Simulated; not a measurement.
# La6Os2, a composed functional: a self-consistent calculation at fixed positions

Program: an electronic-structure code (development build), plane waves with its own PAW datasets. The cell is a known structure type with other elements put in, at an estimated volume. It was generated, and needn't be a real material.

## Input

Lengths are in Å, energies in eV and positions fractional. Keys for the starting density, mixing and convergence are left out.

```yaml
crystal:
  lattice:
    - [6.266242, 0.0, 0.0]
    - [0.0, 6.266242, 0.0]
    - [0.0, 0.0, 6.266242]
  atoms:
    - { symbol: La, position: [0.25, 0.0, 0.5] }
    - { symbol: La, position: [0.5, 0.75, 0.0] }
    - { symbol: La, position: [0.75, 0.0, 0.5] }
    - { symbol: La, position: [0.5, 0.25, 0.0] }
    - { symbol: La, position: [0.0, 0.5, 0.75] }
    - { symbol: La, position: [0.0, 0.5, 0.25] }
    - { symbol: Os, position: [0.0, 0.0, 0.0] }
    - { symbol: Os, position: [0.5, 0.5, 0.5] }
kpoints:
  mp_grid: { grid: [2, 2, 2], shift: [0, 0, 0] }
magnetization:
  spin_polarized: false
scf:
  occupations: { method: fermi_dirac }
hamiltonian:
  pseudopotentials: { kind: paw }
  xc: { exchange: pbe, correlation: pbe, exx: { coeff: 0.394 } }
basis:
  ecutwfc: 420
```

## Result

The hybrid ran on the mesh above. Its free energy and density were then corrected to a 3×3×3 mesh, by adding the change that a PBE run showed between the two meshes.

- Free energy: -60292.8365 eV per cell, -7536.6046 eV per atom (its zero depends on the PAW datasets)
- Valence electrons: 98
- k-points at the start of the run: 4
- Spin: not polarised

Electrons near each atom are the smooth valence density's integral over a sphere (radii in Å: La 1.40, Os 1.40). The spheres may overlap, only waves up to 11 Å⁻¹ are summed, and the values aren't ionic charges.

| Atom | Electrons |
|---|---|
| La 1 | 8.23 |
| La 2 | 8.23 |
| La 3 | 8.23 |
| La 4 | 8.23 |
| La 5 | 8.23 |
| La 6 | 8.23 |
| Os 7 | 14.46 |
| Os 8 | 14.46 |

Long-wave Fourier components of the smooth valence density, as its integral over the cell times exp(-iG·r), in electrons:

| h k l | d, Å | Re | Im |
|---|---|---|---|
| 0 1 1 | 4.431 | 11.7 | 0.00 |
| 0 1 -1 | 4.431 | 11.7 | 0.00 |
| 1 0 1 | 4.431 | 11.7 | 0.00 |
| 1 0 -1 | 4.431 | 11.7 | 0.00 |
| 1 1 0 | 4.431 | 11.7 | 0.00 |
| 1 -1 0 | 4.431 | 11.7 | 0.00 |
| 0 0 2 | 3.133 | 27.3 | 0.00 |
| 0 2 0 | 3.133 | 27.3 | 0.00 |
| 2 0 0 | 3.133 | 27.3 | 0.00 |
| 0 1 2 | 2.802 | 13.9 | 0.00 |
| 0 1 -2 | 2.802 | 13.9 | 0.00 |
| 0 2 1 | 2.802 | -13.9 | 0.00 |
| 0 2 -1 | 2.802 | -13.9 | 0.00 |
| 1 0 2 | 2.802 | -13.9 | 0.00 |

This state isn't known to be the ground state.
